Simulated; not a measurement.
# Se2Br2Te2, a composed functional: a self-consistent calculation at fixed positions

Program: an electronic-structure code (development build), plane waves with its own PAW datasets. The cell is a known structure type with other elements put in, at an estimated volume. It was generated, and needn't be a real material.

## Input

Lengths are in Å, energies in eV and positions fractional. Keys for the starting density, mixing and convergence are left out.

```yaml
crystal:
  lattice:
    - [6.640605, 0.0, 0.0]
    - [0.0, 4.551426, 0.0]
    - [-0.21574, 0.0, 9.29221]
  atoms:
    - { symbol: Se, position: [0.049, 0.25, 0.202] }
    - { symbol: Se, position: [0.951, 0.75, 0.798] }
    - { symbol: Br, position: [0.737, 0.25, 0.027] }
    - { symbol: Br, position: [0.263, 0.75, 0.973] }
    - { symbol: Te, position: [0.351, 0.25, 0.364] }
    - { symbol: Te, position: [0.649, 0.75, 0.636] }
kpoints:
  mp_grid: { grid: [2, 3, 1], shift: [0, 0, 0] }
magnetization:
  spin_polarized: false
scf:
  occupations: { method: fermi_dirac }
hamiltonian:
  pseudopotentials: { kind: paw }
  xc:
    exchange: pbe
    correlation: pbe
    exx: { coeff: 0.457, omega: 0.131 }
basis:
  ecutwfc: 420
```

## Result

The hybrid ran on the mesh above. Its free energy and density were then corrected to a 3×4×2 mesh, by adding the change that a PBE run showed between the two meshes.

- Free energy: -30487.1629 eV per cell, -5081.1938 eV per atom (its zero depends on the PAW datasets)
- Valence electrons: 78
- k-points at the start of the run: 4
- Spin: not polarised

Electrons near each atom are the smooth valence density's integral over a sphere (radii in Å: Se 1.40, Br 1.40, Te 1.40). The spheres may overlap, only waves up to 11 Å⁻¹ are summed, and the values aren't ionic charges.

| Atom | Electrons |
|---|---|
| Se 1 | 14.66 |
| Se 2 | 14.66 |
| Br 3 | 5.98 |
| Br 4 | 5.98 |
| Te 5 | 13.90 |
| Te 6 | 13.90 |

Long-wave Fourier components of the smooth valence density, as its integral over the cell times exp(-iG·r), in electrons:

| h k l | d, Å | Re | Im |
|---|---|---|---|
| 0 0 1 | 9.292 | 2.24 | 0.00 |
| 1 0 0 | 6.639 | 10.1 | 0.00 |
| 1 0 -1 | 5.462 | 39.4 | 0.00 |
| 1 0 1 | 5.343 | -5.08 | 0.00 |
| 0 0 2 | 4.646 | -16.1 | 0.00 |
| 0 1 1 | 4.087 | -42.9 | 0.00 |
| 0 1 -1 | 4.087 | 42.9 | 0.00 |
| 1 0 -2 | 3.849 | -34.6 | 0.00 |
| 1 0 2 | 3.766 | -1.90 | 0.00 |
| 1 1 0 | 3.754 | -17.2 | 0.00 |
| 1 -1 0 | 3.754 | 17.2 | 0.00 |
| 1 1 -1 | 3.497 | 27.9 | 0.00 |
| 1 -1 -1 | 3.497 | -27.9 | 0.00 |
| 1 1 1 | 3.465 | 4.10 | 0.00 |

This state isn't known to be the ground state.
